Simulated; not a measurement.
# Cs2La2Zn2Te6, PBE: a self-consistent calculation at fixed positions

Program: an electronic-structure code (development build), plane waves with its own PAW datasets. The cell is a slab in vacuum. It was generated, and needn't be a real material.

## Input

Lengths are in Å, energies in eV and positions fractional. Keys for the starting density, mixing and convergence are left out.

```yaml
crystal:
  lattice:
    - [12.354863, 0.0, 0.0]
    - [0.308989, -8.569876, 0.0]
    - [0.0, 0.0, 20.73520266]
  atoms:
    - { symbol: Cs, position: [0.741702, 0.378264, 0.59006911] }
    - { symbol: Cs, position: [0.248028, 0.402844, 0.5062643] }
    - { symbol: La, position: [0.995052, 0.898207, 0.5559886] }
    - { symbol: La, position: [0.499305, 0.892742, 0.5687574] }
    - { symbol: Zn, position: [0.719583, 0.035374, 0.47688346] }
    - { symbol: Zn, position: [0.266488, 0.866774, 0.46314474] }
    - { symbol: Te, position: [0.931402, 0.214354, 0.49014261] }
    - { symbol: Te, position: [0.447497, 0.694341, 0.43166751] }
    - { symbol: Te, position: [0.045499, 0.71031, 0.40993089] }
    - { symbol: Te, position: [0.551641, 0.19452, 0.46928728] }
    - { symbol: Te, position: [0.705365, 0.748287, 0.5613012] }
    - { symbol: Te, position: [0.227044, 0.969765, 0.57969405] }
kpoints:
  mp_grid: { grid: [2, 2, 1], shift: [0.0, 0.5, 0.0] }
magnetization:
  spin_polarized: false
scf:
  occupations: { method: fermi_dirac, width: 0.0537 }
  lower_state_search: "off"
hamiltonian:
  pseudopotentials: { kind: paw }
  xc: pbe
efield:
  axis: 3
  dipole_correction: true
basis:
  ecutwfc: 420
```

## Result

- Free energy: -72365.3643 eV per cell, -6030.4470 eV per atom (its zero depends on the PAW datasets)
- Energy extrapolated to zero smearing: -72365.3640 eV per cell
- Valence electrons: 160
- k-points at the start of the run: 2
- Spin: not polarised

Electrons near each atom are the smooth valence density's integral over a sphere (radii in Å: Cs 1.40, La 1.40, Zn 1.40, Te 1.40). The spheres may overlap, only waves up to 11 Å⁻¹ are summed, and the values aren't ionic charges.

| Atom | Electrons |
|---|---|
| Cs 1 | 6.71 |
| Cs 2 | 6.67 |
| La 3 | 8.14 |
| La 4 | 8.20 |
| Zn 5 | 11.00 |
| Zn 6 | 10.97 |
| Te 7 | 14.07 |
| Te 8 | 14.01 |
| Te 9 | 13.95 |
| Te 10 | 14.11 |
| Te 11 | 14.21 |
| Te 12 | 14.21 |

Long-wave Fourier components of the smooth valence density, as the integral over the cell of the density times exp(-iG·r), in electrons:

| h k l | d, Å | Re | Im |
|---|---|---|---|
| 0 0 1 | 20.735 | -147 | 2.81 |
| 1 0 0 | 12.347 | -6.10 | 1.68 |
| 1 0 1 | 10.608 | 0.01 | -3.30 |
| 1 0 -1 | 10.608 | 12.7 | -1.59 |
| 0 0 2 | 10.368 | 112 | -3.51 |
| 0 1 0 | 8.570 | 35.9 | 25.5 |
| 1 0 2 | 7.940 | 3.89 | 4.54 |
| 1 0 -2 | 7.940 | -17.2 | 4.46 |
| 0 1 1 | 7.920 | -30.7 | -11.3 |
| 0 1 -1 | 7.920 | -37.3 | -29.2 |
| 1 1 0 | 7.162 | 17.9 | -8.15 |
| 1 -1 0 | 6.924 | -19.4 | -1.19 |
| 0 0 3 | 6.912 | -66.5 | 1.14 |
| 1 1 1 | 6.770 | -0.81 | -0.64 |

This state isn't known to be the ground state.
